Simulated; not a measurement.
# Sr4Cu2O6, PBE +U: a self-consistent calculation at fixed positions

Program: an electronic-structure code (development build), plane waves with its own PAW datasets. The cell matches entry 2002247 of the Crystallography Open Database, at 0.994 times its volume per atom.

## Input

Lengths are in Å, energies in eV and positions fractional. Keys for the starting density, mixing and convergence are left out.

```yaml
crystal:
  lattice:
    - [0.0, 0.0, 3.47782464]
    - [-12.66187632, 3.90394547, 0.0]
    - [6.33093816, 1.95197274, -1.73891232]
  atoms:
    - { symbol: Sr, position: [0.4262, 0.0738, 0.8524], spin: 0.6 }
    - { symbol: Sr, position: [0.9262, 0.5738, 0.8524], spin: 0.6 }
    - { symbol: Sr, position: [0.0738, 0.4262, 0.1476], spin: 0.6 }
    - { symbol: Sr, position: [0.5738, 0.9262, 0.1476], spin: 0.6 }
    - { symbol: Cu, position: [0.25, 0.25, 0.5], spin: 1.48 }
    - { symbol: Cu, position: [0.75, 0.75, 0.5], spin: -1.48 }
    - { symbol: O, position: [0.327, 0.173, 0.654], spin: 0.6 }
    - { symbol: O, position: [0.827, 0.673, 0.654], spin: 0.6 }
    - { symbol: O, position: [0.173, 0.327, 0.346], spin: 0.6 }
    - { symbol: O, position: [0.673, 0.827, 0.346], spin: 0.6 }
    - { symbol: O, position: [0.0, 0.0, 0.0], spin: 0.6 }
    - { symbol: O, position: [0.5, 0.5, 0.0], spin: 0.6 }
kpoints:
  mp_grid: { grid: [6, 3, 5], shift: [0.5, 0.5, 0.5] }
magnetization:
  spin_polarized: true
scf:
  occupations: { method: fermi_dirac }
  lower_state_search: "off"
hamiltonian:
  pseudopotentials: { kind: paw }
  xc: pbe
  hubbard:
    projectors: atomic
    sites: [{ species: Cu, l: d, u: 7.41, j: 0.86 }]
total_charge: -1
basis:
  ecutwfc: 420
```

## Result

- Free energy: -30828.9452 eV per cell, -2569.0788 eV per atom (its zero depends on the PAW datasets)
- Valence electrons: 115
- Spin: collinear
- Total spin moment of the cell: about 0.5 μB

Electrons near each atom are the smooth valence density's integral over a sphere (radii in Å: Sr 1.40, Cu 1.40, O 0.95). The spheres may overlap, only waves up to 11 Å⁻¹ are summed, and the values aren't ionic charges. The spin moments are the program's own, from other spheres that don't overlap.

| Atom | Electrons | Spin moment, μB |
|---|---|---|
| Sr 1 | 8.20 | 0.00 |
| Sr 2 | 8.20 | 0.00 |
| Sr 3 | 8.20 | 0.00 |
| Sr 4 | 8.20 | 0.00 |
| Cu 5 | 19.31 | 0.13 |
| Cu 6 | 19.31 | 0.13 |
| O 7 | 5.66 | 0.04 |
| O 8 | 5.66 | 0.04 |
| O 9 | 5.66 | 0.04 |
| O 10 | 5.66 | 0.04 |
| O 11 | 5.70 | 0.06 |
| O 12 | 5.70 | 0.06 |

Long-wave Fourier components of the smooth valence density, as its integral over the cell times exp(-iG·r), in electrons:

| h k l | d, Å | Re | Im |
|---|---|---|---|
| 0 2 -1 | 6.331 | 29.7 | 0.00 |
| 0 0 1 | 3.731 | -18.9 | 0.00 |
| 0 2 0 | 3.731 | -18.9 | 0.00 |
| 1 1 -1 | 3.354 | 38.6 | 0.00 |
| 1 -1 0 | 3.354 | 38.6 | 0.00 |
| 0 4 -2 | 3.166 | 8.24 | 0.00 |
| 0 2 -2 | 2.866 | -19.0 | 0.00 |
| 0 4 -1 | 2.866 | -19.0 | 0.00 |
| 1 -3 1 | 2.684 | 34.8 | 0.00 |
| 1 3 -2 | 2.684 | 34.8 | 0.00 |
| 1 1 0 | 2.597 | -50.8 | 0.00 |
| 1 -1 -1 | 2.597 | -50.8 | 0.00 |
| 1 1 -2 | 2.403 | -9.05 | 0.00 |
| 1 -1 1 | 2.403 | -9.05 | 0.00 |

This state isn't known to be the ground state.
